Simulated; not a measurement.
# VF3K, PBE: a self-consistent calculation at fixed positions

Program: an electronic-structure code (development build), plane waves with its own PAW datasets. The cell is strained, with displaced atoms. It was generated, and needn't be a real material.

## Input

Lengths are in Å, energies in eV and positions fractional. Keys for the starting density, mixing and convergence are left out.

```yaml
crystal:
  lattice:
    - [4.10759, 0.015021, 0.005023]
    - [0.015021, 4.089938, 0.027204]
    - [0.005023, 0.027204, 4.067468]
  atoms:
    - { symbol: V, position: [0.491694, 0.523159, 0.498483] }
    - { symbol: F, position: [0.505732, 0.502704, 0.064391] }
    - { symbol: F, position: [0.039526, 0.468265, 0.499076] }
    - { symbol: F, position: [0.469263, 0.951287, 0.508802] }
    - { symbol: K, position: [0.017913, 0.018945, 0.987715] }
kpoints:
  mp_grid: { grid: [5, 5, 5], shift: [0.0, 0.5, 0.5] }
magnetization:
  spin_polarized: false
scf:
  occupations: { method: fermi_dirac }
  lower_state_search: "off"
hamiltonian:
  pseudopotentials: { kind: paw }
  xc: pbe
basis:
  ecutwfc: 420
```

## Result

- Free energy: -6877.2935 eV per cell, -1375.4587 eV per atom (its zero depends on the PAW datasets)
- Energy extrapolated to zero smearing: -6877.1775 eV per cell
- Valence electrons: 43
- k-points at the start of the run: 63
- Spin: not polarised

Electrons near each atom are the smooth valence density's integral over a sphere (radii in Å: V 1.40, F 0.96, K 1.40). The spheres may overlap, only waves up to 11 Å⁻¹ are summed, and the values aren't ionic charges.

| Atom | Electrons |
|---|---|
| V 1 | 13.46 |
| F 2 | 6.79 |
| F 3 | 6.76 |
| F 4 | 6.80 |
| K 5 | 7.86 |

Long-wave Fourier components of the smooth valence density, as its integral over the cell times exp(-iG·r), in electrons:

| h k l | d, Å | Re | Im |
|---|---|---|---|
| 1 0 0 | 4.107 | -9.92 | -3.72 |
| 0 1 0 | 4.090 | -9.96 | 1.41 |
| 0 0 1 | 4.067 | -10.3 | -1.71 |
| 1 1 0 | 2.909 | 8.25 | -4.52 |
| 0 1 1 | 2.903 | 8.22 | 0.64 |
| 1 0 1 | 2.893 | 8.27 | 4.68 |
| 1 -1 0 | 2.888 | 8.06 | 4.49 |
| 1 0 -1 | 2.887 | 7.98 | 0.18 |
| 0 1 -1 | 2.865 | 8.05 | -5.11 |
| 1 1 1 | 2.378 | 10.0 | -0.28 |
| 1 -1 -1 | 2.363 | 10.2 | -2.17 |
| 1 1 -1 | 2.353 | 9.76 | 3.40 |
| 1 -1 1 | 2.346 | 10.1 | -5.86 |
| 2 0 0 | 2.054 | 20.5 | -0.80 |

This state isn't known to be the ground state.
